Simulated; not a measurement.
# P2Se4K2, a composed functional: a self-consistent calculation at fixed positions

Program: an electronic-structure code (development build), plane waves with its own PAW datasets. The cell is a known structure type with other elements put in, at an estimated volume. It was generated, and needn't be a real material.

## Input

Lengths are in Å, energies in eV and positions fractional. Keys for the starting density, mixing and convergence are left out.

```yaml
crystal:
  lattice:
    - [0.0, 6.004219, 0.0]
    - [6.656115, -3.00211, 0.0]
    - [2.362164, 0.0, -5.533472]
  atoms:
    - { symbol: P, position: [0.56712, 0.56902, 0.66451] }
    - { symbol: P, position: [0.0019, 0.56902, 0.16451] }
    - { symbol: Se, position: [0.52784, 0.4883, 0.26396] }
    - { symbol: Se, position: [0.96046, 0.4883, 0.76396] }
    - { symbol: Se, position: [0.75356, 0.97984, 0.50724] }
    - { symbol: Se, position: [0.22628, 0.97984, 0.00724] }
    - { symbol: K, position: [0.741, 0.0, 0.999] }
    - { symbol: K, position: [0.259, 0.0, 0.499] }
kpoints:
  mp_grid: { grid: [2, 2, 2], shift: [0, 0, 0] }
magnetization:
  spin_polarized: false
scf:
  occupations: { method: fermi_dirac }
hamiltonian:
  pseudopotentials: { kind: paw }
  xc: { exchange: pbe, correlation: pbe, exx: { coeff: 0.297 } }
basis:
  ecutwfc: 420
```

## Result

The hybrid ran on the mesh above. Its free energy and density were then corrected to a 4×3×3 mesh, by adding the change that a PBE run showed between the two meshes.

- Free energy: -26475.2295 eV per cell, -3309.4037 eV per atom (its zero depends on the PAW datasets)
- Valence electrons: 92
- k-points at the start of the run: 6
- Spin: not polarised

Electrons near each atom are the smooth valence density's integral over a sphere (radii in Å: P 1.39, Se 1.40, K 1.40). The spheres may overlap, only waves up to 11 Å⁻¹ are summed, and the values aren't ionic charges.

| Atom | Electrons |
|---|---|
| P 1 | 3.91 |
| P 2 | 3.91 |
| Se 3 | 14.81 |
| Se 4 | 14.81 |
| Se 5 | 14.97 |
| Se 6 | 14.97 |
| K 7 | 7.95 |
| K 8 | 7.95 |

Long-wave Fourier components of the smooth valence density, as its integral over the cell times exp(-iG·r), in electrons:

| h k l | d, Å | Re | Im |
|---|---|---|---|
| 0 1 0 | 6.122 | 8.53 | 4.80 |
| 1 -1 0 | 5.391 | 1.67 | -7.41 |
| 1 0 0 | 5.391 | 1.67 | 7.41 |
| 1 0 1 | 4.246 | 3.43 | 7.14 |
| 1 -1 -1 | 4.246 | -3.43 | 7.14 |
| 1 0 -1 | 3.566 | 8.60 | -32.3 |
| 1 -1 1 | 3.566 | -8.60 | -32.3 |
| 1 -2 -1 | 3.417 | -4.31 | -30.9 |
| 1 1 1 | 3.417 | 4.31 | -30.9 |
| 1 1 0 | 3.375 | 1.45 | -5.14 |
| 1 -2 0 | 3.375 | 1.45 | 5.14 |
| 0 2 0 | 3.061 | 55.7 | 6.44 |
| 2 -1 0 | 3.002 | -54.2 | 0.00 |
| 0 1 2 | 3.002 | 56.1 | 0.57 |

This state isn't known to be the ground state.
